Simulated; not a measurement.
# BaNb2O6, a composed functional: a self-consistent calculation at fixed positions

Program: an electronic-structure code (development build), plane waves with its own PAW datasets. The cell is a crystal's, with a point defect. It was generated, and needn't be a real material.

## Input

Lengths are in Å, energies in eV and positions fractional. Keys for the starting density, mixing and convergence are left out.

```yaml
crystal:
  lattice:
    - [5.741126, 3.271192, 1.059705]
    - [-5.812187, 3.293686, 1.344683]
    - [-0.01605, -6.5492, 1.157778]
  atoms:
    - { symbol: Ba, position: [0.847781, 0.855541, 0.828066] }
    - { symbol: Nb, position: [0.307442, 0.305164, 0.812286] }
    - { symbol: Nb, position: [0.270167, 0.821688, 0.279079] }
    - { symbol: O, position: [0.002055, 0.752714, 0.525829] }
    - { symbol: O, position: [0.548365, 0.045642, 0.771905] }
    - { symbol: O, position: [0.807639, 0.563273, 0.054892] }
    - { symbol: O, position: [0.483299, 0.702128, 0.953381] }
    - { symbol: O, position: [0.72587, 0.00227, 0.508834] }
    - { symbol: O, position: [0.003235, 0.550619, 0.749606] }
kpoints:
  mp_grid: { grid: [5, 5, 5], shift: [0.5, 0.0, 0.5] }
magnetization:
  spin_polarized: false
scf:
  occupations: { method: fermi_dirac }
  lower_state_search: "off"
hamiltonian:
  pseudopotentials: { kind: paw }
  xc: { exchange: { rpw86: 0.73, slater: 0.27 }, correlation: pbe }
basis:
  ecutwfc: 420
```

## Result

- Free energy: -18398.7683 eV per cell, -2044.3076 eV per atom (its zero depends on the PAW datasets)
- Energy extrapolated to zero smearing: -18398.7004 eV per cell
- Valence electrons: 72
- k-points at the start of the run: 63
- Spin: not polarised

Electrons near each atom are the smooth valence density's integral over a sphere (radii in Å: Ba 1.40, Nb 1.40, O 0.95). The spheres may overlap, only waves up to 11 Å⁻¹ are summed, and the values aren't ionic charges.

| Atom | Electrons |
|---|---|
| Ba 1 | 7.43 |
| Nb 2 | 11.52 |
| Nb 3 | 11.89 |
| O 4 | 5.43 |
| O 5 | 5.51 |
| O 6 | 5.78 |
| O 7 | 5.58 |
| O 8 | 5.65 |
| O 9 | 5.45 |

Long-wave Fourier components of the smooth valence density, as the integral over the cell of the density times exp(-iG·r), in electrons:

| h k l | d, Å | Re | Im |
|---|---|---|---|
| 1 -1 0 | 5.771 | -3.17 | -4.84 |
| 0 1 -1 | 5.708 | -22.7 | 0.97 |
| 1 0 -1 | 5.691 | -2.17 | -0.42 |
| 0 1 0 | 3.402 | 2.49 | 14.5 |
| 0 0 1 | 3.337 | 3.64 | 13.6 |
| 1 -2 1 | 3.323 | 9.82 | 2.92 |
| 2 -1 -1 | 3.313 | -5.73 | -1.21 |
| 1 0 0 | 3.311 | 0.03 | -0.74 |
| 1 1 -2 | 3.277 | 8.88 | -2.35 |
| 1 -1 -1 | 2.947 | 9.54 | -6.47 |
| 1 1 -1 | 2.895 | 10.3 | 5.54 |
| 2 -2 0 | 2.886 | 5.83 | 6.09 |
| 0 2 -2 | 2.854 | 7.17 | -1.29 |
| 2 0 -2 | 2.845 | 6.99 | 0.05 |

This state isn't known to be the ground state.
